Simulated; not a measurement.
# Sc2O4Cu2, PBE +U: a self-consistent calculation at fixed positions

Program: an electronic-structure code (development build), plane waves with its own PAW datasets. The cell matches entry 1531592 of the Crystallography Open Database, at 0.971 times its volume per atom.

## Input

Lengths are in Å, energies in eV and positions fractional. Keys for the starting density, mixing and convergence are left out.

```yaml
crystal:
  lattice:
    - [3.20465153, 0.0, 0.0]
    - [-1.60232576, 2.77530843, 0.0]
    - [0.0, 0.0, 11.25554017]
  atoms:
    - { symbol: Sc, position: [0.0, 0.0, 0.0] }
    - { symbol: Sc, position: [0.0, 0.0, 0.5] }
    - { symbol: O, position: [0.3333, 0.6667, 0.0894] }
    - { symbol: O, position: [0.6666, 0.3333, 0.5894] }
    - { symbol: O, position: [0.3333, 0.6667, 0.4106] }
    - { symbol: O, position: [0.6667, 0.3334, 0.9106] }
    - { symbol: Cu, position: [0.3333, 0.6667, 0.25] }
    - { symbol: Cu, position: [0.6666, 0.3333, 0.75] }
kpoints:
  mp_grid: { grid: [6, 6, 2], shift: [0.0, 0.0, 0.0] }
magnetization:
  spin_polarized: false
scf:
  occupations: { method: fermi_dirac, width: 0.0422 }
hamiltonian:
  pseudopotentials: { kind: paw }
  xc: pbe
  hubbard:
    projectors: all-electron-ortho-atomic
    sites: [{ species: Cu, l: d, u_eff: 1.32 }]
basis:
  ecutwfc: 420
```

## Result

- Free energy: -19800.2961 eV per cell, -2475.0370 eV per atom (its zero depends on the PAW datasets)
- Energy extrapolated to zero smearing: -19800.2961 eV per cell
- Valence electrons: 84
- k-points at the start of the run: 40
- Spin: not polarised

Electrons near each atom are the smooth valence density's integral over a sphere (radii in Å: Sc 1.40, O 0.95, Cu 1.40). The spheres may overlap, only waves up to 11 Å⁻¹ are summed, and the values aren't ionic charges.

| Atom | Electrons |
|---|---|
| Sc 1 | 10.05 |
| Sc 2 | 10.05 |
| O 3 | 5.80 |
| O 4 | 5.80 |
| O 5 | 5.80 |
| O 6 | 5.80 |
| Cu 7 | 19.15 |
| Cu 8 | 19.15 |

Eigenvalues of the Hubbard occupation matrices (for one spin):

- Cu 7 3d: 0.85 0.99 0.99 1.00 1.00
- Cu 8 3d: 0.85 0.99 0.99 1.00 1.00

Long-wave Fourier components of the smooth valence density, as its integral over the cell times exp(-iG·r), in electrons:

| h k l | d, Å | Re | Im |
|---|---|---|---|
| 0 0 2 | 5.628 | -7.12 | 0.00 |
| 0 0 4 | 2.814 | 29.6 | 0.00 |
| 1 0 0 | 2.775 | -10.8 | -0.01 |
| 1 -1 0 | 2.775 | -10.8 | -0.01 |
| 0 1 0 | 2.775 | -10.8 | 0.00 |
| 1 0 1 | 2.695 | -31.6 | -0.01 |
| 1 0 -1 | 2.695 | 31.6 | 0.01 |
| 1 -1 1 | 2.695 | 31.6 | 0.01 |
| 1 -1 -1 | 2.695 | -31.6 | -0.01 |
| 0 1 1 | 2.695 | 31.6 | 0.00 |
| 0 1 -1 | 2.695 | -31.6 | 0.00 |
| 1 0 2 | 2.489 | 20.4 | 0.01 |
| 1 0 -2 | 2.489 | 20.4 | 0.00 |
| 1 -1 2 | 2.489 | 20.4 | 0.00 |

This state isn't known to be the ground state.
